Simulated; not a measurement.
# Ge4Zr2, r2SCAN: a self-consistent calculation at fixed positions

Program: an electronic-structure code (development build), plane waves with its own PAW datasets. The cell is strained, with displaced atoms. It was generated, and needn't be a real material.

## Input

Lengths are in Å, energies in eV and positions fractional. Keys for the starting density, mixing and convergence are left out.

```yaml
crystal:
  lattice:
    - [3.908016, 0.054348, 0.016686]
    - [1.846618, -7.478801, -0.052644]
    - [-0.016559, -0.030631, -3.813038]
  atoms:
    - { symbol: Ge, position: [0.756203, 0.495848, 0.740914] }
    - { symbol: Ge, position: [0.256238, 0.501236, 0.254729] }
    - { symbol: Zr, position: [0.102879, 0.791802, 0.749638] }
    - { symbol: Zr, position: [0.889104, 0.213059, 0.248687] }
    - { symbol: Ge, position: [0.445507, 0.122769, 0.752419] }
    - { symbol: Ge, position: [0.568219, 0.882301, 0.247368] }
kpoints:
  mp_grid: { grid: [5, 3, 5], shift: [0.5, 0.0, 0.5] }
magnetization:
  spin_polarized: false
scf:
  occupations: { method: fermi_dirac }
  lower_state_search: "off"
hamiltonian:
  pseudopotentials: { kind: paw }
  xc: r2scan
basis:
  ecutwfc: 500
```

## Result

- Free energy: -25605.3503 eV per cell, -4267.5584 eV per atom (its zero depends on the PAW datasets)
- Energy extrapolated to zero smearing: -25605.3250 eV per cell
- Valence electrons: 80
- k-points at the start of the run: 38
- Spin: not polarised

Electrons near each atom are the smooth valence density's integral over a sphere (radii in Å: Ge 1.40, Zr 1.40). The spheres may overlap, only waves up to 11 Å⁻¹ are summed, and the values aren't ionic charges.

| Atom | Electrons |
|---|---|
| Ge 1 | 13.02 |
| Ge 2 | 13.02 |
| Zr 3 | 10.00 |
| Zr 4 | 10.03 |
| Ge 5 | 13.14 |
| Ge 6 | 13.14 |

Long-wave Fourier components of the smooth valence density, as the integral over the cell of the density times exp(-iG·r), in electrons:

| h k l | d, Å | Re | Im |
|---|---|---|---|
| 0 1 0 | 7.503 | -1.97 | -0.62 |
| 0 0 1 | 3.813 | -0.55 | -0.02 |
| 1 0 0 | 3.807 | -8.46 | 1.19 |
| 1 1 0 | 3.755 | -8.05 | 1.30 |
| 0 2 0 | 3.752 | 9.85 | 0.75 |
| 0 1 1 | 3.421 | 2.64 | -0.06 |
| 0 1 -1 | 3.377 | -0.44 | -0.04 |
| 1 -1 0 | 3.122 | -13.7 | 0.03 |
| 1 2 0 | 3.038 | -13.7 | 0.66 |
| 1 0 -1 | 2.710 | 4.67 | -0.78 |
| 0 2 1 | 2.696 | 12.0 | -0.49 |
| 1 1 -1 | 2.681 | -5.63 | 0.46 |
| 1 0 1 | 2.678 | -5.22 | 0.37 |
| 1 1 1 | 2.670 | 5.15 | 0.00 |

This state isn't known to be the ground state.
